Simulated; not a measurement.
# Ba3V2O8Zn8Pt4Si4, a composed functional: a self-consistent calculation at fixed positions

Program: an electronic-structure code (development build), plane waves with its own PAW datasets. The cell is a stack of two films. It was generated, and needn't be a real material.

## Input

Lengths are in Å, energies in eV and positions fractional. Keys for the starting density, mixing and convergence are left out.

```yaml
crystal:
  lattice:
    - [4.896779, -0.072133, -0.039547]
    - [2.593909, -10.268839, -0.041715]
    - [-0.079618, 0.021897, 10.417888]
  atoms:
    - { symbol: Ba, position: [0.053703, 0.573704, 0.096747] }
    - { symbol: Ba, position: [0.261781, 0.182549, 0.105546] }
    - { symbol: Ba, position: [0.872159, 0.964188, 0.087812] }
    - { symbol: V, position: [0.44127, 0.782809, 0.115878], spin: 2.0 }
    - { symbol: V, position: [0.66189, 0.362791, 0.083439], spin: -2.0 }
    - { symbol: O, position: [0.16843, 0.340645, 0.356717] }
    - { symbol: O, position: [0.615657, 0.464939, 0.247921] }
    - { symbol: O, position: [0.566383, 0.039332, 0.370045] }
    - { symbol: O, position: [0.733191, 0.219967, 0.154892] }
    - { symbol: O, position: [0.0816, 0.032642, 0.369676] }
    - { symbol: O, position: [0.231983, 0.757746, 0.238978] }
    - { symbol: O, position: [0.712549, 0.754226, 0.235055] }
    - { symbol: O, position: [0.369499, 0.934362, 0.032] }
    - { symbol: Zn, position: [0.492949, 0.118967, 0.498632] }
    - { symbol: Zn, position: [0.911456, 0.280448, 0.74813] }
    - { symbol: Zn, position: [0.759342, 0.598675, 0.456989] }
    - { symbol: Zn, position: [0.178495, 0.751504, 0.713297] }
    - { symbol: Zn, position: [0.775822, 0.567116, 0.664879] }
    - { symbol: Zn, position: [0.195174, 0.719217, 0.905141] }
    - { symbol: Zn, position: [0.026356, 0.036841, 0.623378] }
    - { symbol: Zn, position: [0.460299, 0.194791, 0.87762] }
    - { symbol: Pt, position: [0.623707, 0.849024, 0.585118] }
    - { symbol: Pt, position: [0.0689, 0.004198, 0.840141] }
    - { symbol: Pt, position: [0.903638, 0.315668, 0.538944] }
    - { symbol: Pt, position: [0.321944, 0.476254, 0.794499] }
    - { symbol: Si, position: [0.172892, 0.7929, 0.494] }
    - { symbol: Si, position: [0.583468, 0.944843, 0.755211] }
    - { symbol: Si, position: [0.374522, 0.365009, 0.622742] }
    - { symbol: Si, position: [0.798765, 0.521413, 0.881162] }
kpoints:
  mp_grid: { grid: [4, 2, 2], shift: [0.5, 0.0, 0.5] }
magnetization:
  spin_polarized: true
scf:
  occupations: { method: fermi_dirac, width: 0.0226 }
hamiltonian:
  pseudopotentials: { kind: paw }
  xc: { exchange: { rpbe: 0.32, rpw86: 0.68 }, correlation: vwn5 }
total_charge: 1
basis:
  ecutwfc: 420
```

## Result

- Free energy: -109031.3343 eV per cell, -3759.7012 eV per atom (its zero depends on the PAW datasets)
- Energy extrapolated to zero smearing: -109031.3215 eV per cell
- Valence electrons: 287
- k-points at the start of the run: 8
- Spin: collinear

Electrons near each atom are the smooth valence density's integral over a sphere (radii in Å: Ba 1.40, V 1.40, O 0.95, Zn 1.40, Pt 1.40, Si 1.40). The spheres may overlap, only waves up to 11 Å⁻¹ are summed, and the values aren't ionic charges. The spin moments are the program's own, from other spheres that don't overlap.

| Atom | Electrons | Spin moment, μB |
|---|---|---|
| Ba 1 | 7.54 | 0.00 |
| Ba 2 | 7.53 | 0.00 |
| Ba 3 | 7.53 | 0.00 |
| V 4 | 13.76 | -0.04 |
| V 5 | 13.04 | -0.02 |
| O 6 | 5.32 | 0.59 |
| O 7 | 5.44 | 0.05 |
| O 8 | 5.64 | 0.01 |
| O 9 | 5.81 | 0.00 |
| O 10 | 5.28 | 0.03 |
| O 11 | 5.63 | 0.01 |
| O 12 | 5.61 | 0.01 |
| O 13 | 5.78 | 0.00 |
| Zn 14 | 12.25 | 0.00 |
| Zn 15 | 11.47 | 0.00 |
| Zn 16 | 11.01 | 0.00 |
| Zn 17 | 11.61 | 0.00 |
| Zn 18 | 11.42 | 0.00 |
| Zn 19 | 11.66 | 0.00 |
| Zn 20 | 11.29 | 0.00 |
| Zn 21 | 11.18 | -0.01 |
| Pt 22 | 17.17 | 0.00 |
| Pt 23 | 17.06 | -0.01 |
| Pt 24 | 16.92 | 0.05 |
| Pt 25 | 17.17 | 0.00 |
| Si 26 | 2.97 | 0.00 |
| Si 27 | 3.92 | 0.00 |
| Si 28 | 3.56 | 0.00 |
| Si 29 | 3.42 | 0.00 |

Long-wave Fourier components of the smooth valence density, as its integral over the cell times exp(-iG·r), in electrons:

| h k l | d, Å | Re | Im |
|---|---|---|---|
| 0 0 1 | 10.417 | -2.31 | 37.7 |
| 0 1 0 | 10.229 | 9.41 | -0.76 |
| 0 1 -1 | 7.313 | -4.34 | 6.45 |
| 0 1 1 | 7.285 | 0.88 | 4.69 |
| 0 0 2 | 5.208 | -1.61 | -28.3 |
| 0 2 0 | 5.115 | -6.66 | 7.71 |
| 1 1 0 | 4.792 | 18.1 | -24.7 |
| 1 0 0 | 4.730 | 3.19 | 2.36 |
| 0 1 -2 | 4.649 | 3.96 | -11.4 |
| 0 1 2 | 4.634 | 29.0 | -6.94 |
| 0 2 -1 | 4.598 | -5.84 | -10.1 |
| 0 2 1 | 4.584 | -4.47 | 17.4 |
| 1 1 -1 | 4.380 | 40.4 | 7.07 |
| 1 0 -1 | 4.330 | -27.0 | -58.0 |

This state isn't known to be the ground state.
